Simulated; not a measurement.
# Pb2Sb2O4Cl2, a composed functional: a self-consistent calculation at fixed positions

Program: an electronic-structure code (development build), plane waves with its own PAW datasets. The cell is strained, with displaced atoms. It was generated, and needn't be a real material.

## Input

Lengths are in Å, energies in eV and positions fractional. Keys for the starting density, mixing and convergence are left out.

```yaml
crystal:
  lattice:
    - [5.659721, 0.001459, 0.009922]
    - [2.828266, -6.171403, -0.003068]
    - [-0.009648, -0.007144, -5.470278]
  atoms:
    - { symbol: Pb, position: [0.39821, 0.252991, 0.7739] }
    - { symbol: Pb, position: [0.6097, 0.778463, 0.242238] }
    - { symbol: Sb, position: [0.049451, 0.847226, 0.743623] }
    - { symbol: Sb, position: [0.921933, 0.13545, 0.236642] }
    - { symbol: O, position: [0.202829, 0.984135, 0.029003] }
    - { symbol: O, position: [0.81159, 0.013619, 0.527718] }
    - { symbol: O, position: [0.787424, 0.001091, 0.998883] }
    - { symbol: O, position: [0.216416, 0.989681, 0.499245] }
    - { symbol: Cl, position: [0.771718, 0.515564, 0.77206] }
    - { symbol: Cl, position: [0.232776, 0.503012, 0.262466] }
kpoints:
  mp_grid: { grid: [2, 2, 2], shift: [0, 0, 0] }
magnetization:
  spin_polarized: false
scf:
  occupations: { method: fermi_dirac, width: 0.0108 }
hamiltonian:
  pseudopotentials: { kind: paw }
  xc:
    exchange: pbe
    correlation: pbe
    exx: { coeff: 0.357, omega: 0.203 }
basis:
  ecutwfc: 420
```

## Result

The hybrid ran on the mesh above. Its free energy and density were then corrected to a 4×3×4 mesh, by adding the change that a PBE run showed between the two meshes.

- Free energy: -41234.1065 eV per cell, -4123.4106 eV per atom (its zero depends on the PAW datasets)
- Valence electrons: 96
- k-points at the start of the run: 8
- Spin: not polarised

Electrons near each atom are the smooth valence density's integral over a sphere (radii in Å: Pb 1.40, Sb 1.40, O 0.95, Cl 1.28). The spheres may overlap, only waves up to 11 Å⁻¹ are summed, and the values aren't ionic charges.

| Atom | Electrons |
|---|---|
| Pb 1 | 11.69 |
| Pb 2 | 11.75 |
| Sb 3 | 13.74 |
| Sb 4 | 13.77 |
| O 5 | 5.84 |
| O 6 | 5.95 |
| O 7 | 5.90 |
| O 8 | 5.75 |
| Cl 9 | 6.22 |
| Cl 10 | 6.22 |

Long-wave Fourier components of the smooth valence density, as its integral over the cell times exp(-iG·r), in electrons:

| h k l | d, Å | Re | Im |
|---|---|---|---|
| 0 1 0 | 6.172 | 28.0 | 1.80 |
| 0 0 1 | 5.470 | 3.00 | -0.20 |
| 1 0 0 | 5.146 | 12.5 | 2.10 |
| 1 1 0 | 5.144 | 11.9 | 4.64 |
| 0 1 1 | 4.099 | 1.58 | -4.05 |
| 0 1 -1 | 4.088 | -1.50 | 1.38 |
| 1 0 -1 | 3.756 | -9.65 | 0.76 |
| 1 1 -1 | 3.751 | 14.5 | 0.42 |
| 1 1 1 | 3.743 | -16.9 | -0.24 |
| 1 0 1 | 3.740 | 7.08 | 2.22 |
| 1 -1 0 | 3.329 | 17.0 | 0.58 |
| 1 2 0 | 3.327 | 22.7 | -2.25 |
| 0 2 0 | 3.086 | 6.26 | 2.27 |
| 1 -1 -1 | 2.849 | -32.0 | -1.78 |

This state isn't known to be the ground state.
